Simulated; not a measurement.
# ClCoO3, B3LYP: a self-consistent calculation at fixed positions

Program: an electronic-structure code (development build), plane waves with its own PAW datasets. The cell is a known structure type with other elements put in, at an estimated volume. It was generated, and needn't be a real material.

## Input

Lengths are in Å, energies in eV and positions fractional. Keys for the starting density, mixing and convergence are left out.

```yaml
crystal:
  lattice:
    - [3.76148364, 0.0, 0.0]
    - [0.0, 3.76148364, 0.0]
    - [0.0, 0.0, 3.93549908]
  atoms:
    - { symbol: Cl, position: [0.0, 0.0, 0.0] }
    - { symbol: Co, position: [0.5, 0.5, 0.5325], spin: 3.0 }
    - { symbol: O, position: [0.5, 0.5, 0.096] }
    - { symbol: O, position: [0.5, 0.0, 0.596] }
    - { symbol: O, position: [0.0, 0.5, 0.596] }
kpoints:
  mp_grid: { grid: [5, 5, 5], shift: [0, 0, 0] }
magnetization:
  spin_polarized: true
scf:
  occupations: { method: fermi_dirac }
hamiltonian:
  pseudopotentials: { kind: paw }
  xc: b3lyp
basis:
  ecutwfc: 420
```

## Result

- Free energy: -7914.8852 eV per cell, -1582.9770 eV per atom (its zero depends on the PAW datasets)
- Energy extrapolated to zero smearing: -7914.8777 eV per cell
- Valence electrons: 42
- k-points at the start of the run: 18
- Spin: collinear
- Total spin moment of the cell: about 0.0 μB

Electrons near each atom are the smooth valence density's integral over a sphere (radii in Å: Cl 1.28, Co 1.39, O 0.95). The spheres may overlap, only waves up to 11 Å⁻¹ are summed, and the values aren't ionic charges. The spin moments are the program's own, from other spheres that don't overlap.

| Atom | Electrons | Spin moment, μB |
|---|---|---|
| Cl 1 | 5.93 | -0.74 |
| Co 2 | 17.89 | 1.58 |
| O 3 | 5.49 | 0.75 |
| O 4 | 5.48 | -0.80 |
| O 5 | 5.48 | -0.86 |

Long-wave Fourier components of the smooth valence density, as its integral over the cell times exp(-iG·r), in electrons:

| h k l | d, Å | Re | Im |
|---|---|---|---|
| 0 0 1 | 3.936 | -13.0 | 5.58 |
| 0 1 0 | 3.761 | -14.1 | 0.00 |
| 1 0 0 | 3.761 | -14.1 | 0.00 |
| 0 1 1 | 2.719 | 11.1 | -0.04 |
| 0 1 -1 | 2.719 | 11.1 | 0.04 |
| 1 0 1 | 2.719 | 11.1 | -0.02 |
| 1 0 -1 | 2.719 | 11.1 | 0.02 |
| 1 1 0 | 2.660 | 10.4 | 0.00 |
| 1 -1 0 | 2.660 | 10.3 | 0.00 |
| 1 1 1 | 2.204 | 0.01 | -3.66 |
| 1 1 -1 | 2.204 | 0.01 | 3.66 |
| 1 -1 1 | 2.204 | 0.00 | -3.65 |
| 1 -1 -1 | 2.204 | 0.00 | 3.65 |
| 0 0 2 | 1.968 | 13.0 | -11.7 |

This state isn't known to be the ground state. A hybrid can settle in a wrong state on a partly filled d or f shell, so these values are doubtful.
